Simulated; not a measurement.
# Rb2H4Mg, r2SCAN: a self-consistent calculation at fixed positions

Program: an electronic-structure code (development build), plane waves with its own PAW datasets. The cell is a known structure type with other elements put in, at an estimated volume. It was generated, and needn't be a real material.

## Input

Lengths are in Å, energies in eV and positions fractional. Keys for the starting density, mixing and convergence are left out.

```yaml
crystal:
  lattice:
    - [0.0, 4.232607, 0.0]
    - [4.232607, 0.0, 0.0]
    - [2.116304, 2.116304, -7.224919]
  atoms:
    - { symbol: Rb, position: [0.358, 0.358, 0.284] }
    - { symbol: Rb, position: [0.642, 0.642, 0.716] }
    - { symbol: H, position: [0.5, 0.0, 0.0] }
    - { symbol: H, position: [0.0, 0.5, 0.0] }
    - { symbol: Mg, position: [0.0, 0.0, 0.0] }
    - { symbol: H, position: [0.137, 0.137, 0.726] }
    - { symbol: H, position: [0.863, 0.863, 0.274] }
kpoints:
  mp_grid: { grid: [5, 5, 3], shift: [0.5, 0.5, 0.5] }
magnetization:
  spin_polarized: false
scf:
  occupations: { method: fermi_dirac }
  lower_state_search: "off"
hamiltonian:
  pseudopotentials: { kind: paw }
  xc: r2scan
basis:
  ecutwfc: 500
```

## Result

- Free energy: -8548.4436 eV per cell, -1221.2062 eV per atom (its zero depends on the PAW datasets)
- Energy extrapolated to zero smearing: -8548.4436 eV per cell
- Valence electrons: 32
- k-points at the start of the run: 24
- Spin: not polarised

Electrons near each atom are the smooth valence density's integral over a sphere (radii in Å: Rb 1.40, H 0.66, Mg 1.40). The spheres may overlap, only waves up to 11 Å⁻¹ are summed, and the values aren't ionic charges.

| Atom | Electrons |
|---|---|
| Rb 1 | 7.47 |
| Rb 2 | 7.47 |
| H 3 | 0.65 |
| H 4 | 0.65 |
| Mg 5 | 8.90 |
| H 6 | 0.64 |
| H 7 | 0.64 |

Long-wave Fourier components of the smooth valence density, as the integral over the cell of the density times exp(-iG·r), in electrons:

| h k l | d, Å | Re | Im |
|---|---|---|---|
| 0 0 1 | 7.225 | 7.76 | 0.00 |
| 0 1 0 | 4.062 | 2.12 | 0.00 |
| 0 1 1 | 4.062 | 2.12 | 0.00 |
| 1 0 0 | 4.062 | 2.12 | 0.00 |
| 1 0 1 | 4.062 | 2.12 | 0.00 |
| 0 0 2 | 3.612 | -1.80 | 0.00 |
| 0 1 2 | 3.179 | 13.7 | 0.00 |
| 1 0 2 | 3.179 | 13.7 | 0.00 |
| 0 1 -1 | 3.179 | 13.7 | 0.00 |
| 1 0 -1 | 3.179 | 13.7 | 0.00 |
| 1 1 1 | 2.993 | 15.5 | 0.00 |
| 1 -1 0 | 2.993 | 15.5 | 0.00 |
| 1 1 0 | 2.765 | 3.40 | 0.00 |
| 1 1 2 | 2.765 | 3.40 | 0.00 |

This state isn't known to be the ground state.
